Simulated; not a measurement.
# RuV, PBE: a self-consistent calculation at fixed positions

Program: an electronic-structure code (development build), plane waves with its own PAW datasets. The cell matches entry 1527436 of the Crystallography Open Database, at 1.010 times its volume per atom.

## Input

Lengths are in Å, energies in eV and positions fractional. Keys for the starting density, mixing and convergence are left out.

```yaml
crystal:
  lattice:
    - [2.970015, 0.0, 0.0]
    - [0.0, 2.970015, 0.0]
    - [0.0, 0.0, 3.100455]
  atoms:
    - { symbol: Ru, position: [0.0, 0.0, 0.0] }
    - { symbol: V, position: [0.5, 0.5, 0.5] }
kpoints:
  mp_grid: { grid: [6, 6, 6], shift: [0.0, 0.0, 0.0] }
magnetization:
  spin_polarized: false
scf:
  occupations: { method: fermi_dirac }
  lower_state_search: "off"
hamiltonian:
  pseudopotentials: { kind: paw }
  xc: pbe
basis:
  ecutwfc: 420
```

## Result

- Free energy: -8791.5963 eV per cell, -4395.7981 eV per atom (its zero depends on the PAW datasets)
- Energy extrapolated to zero smearing: -8791.5461 eV per cell
- Valence electrons: 29
- k-points at the start of the run: 40
- Spin: not polarised

Electrons near each atom are the smooth valence density's integral over a sphere (radii in Å: Ru 1.40, V 1.40). The spheres may overlap, only waves up to 11 Å⁻¹ are summed, and the values aren't ionic charges.

| Atom | Electrons |
|---|---|
| Ru 1 | 15.36 |
| V 2 | 12.52 |

Long-wave Fourier components of the smooth valence density, as its integral over the cell times exp(-iG·r), in electrons:

| h k l | d, Å | Re | Im |
|---|---|---|---|
| 0 0 1 | 3.100 | 1.41 | 0.00 |
| 0 1 0 | 2.970 | 1.29 | 0.00 |
| 1 0 0 | 2.970 | 1.29 | 0.00 |
| 0 1 1 | 2.145 | 12.5 | 0.00 |
| 0 1 -1 | 2.145 | 12.5 | 0.00 |
| 1 0 1 | 2.145 | 12.5 | 0.00 |
| 1 0 -1 | 2.145 | 12.5 | 0.00 |
| 1 1 0 | 2.100 | 12.2 | 0.00 |
| 1 -1 0 | 2.100 | 12.2 | 0.00 |
| 1 1 1 | 1.739 | -0.31 | 0.00 |
| 1 1 -1 | 1.739 | -0.31 | 0.00 |
| 1 -1 1 | 1.739 | -0.31 | 0.00 |
| 1 -1 -1 | 1.739 | -0.31 | 0.00 |
| 0 0 2 | 1.550 | 7.26 | 0.00 |

This state isn't known to be the ground state.
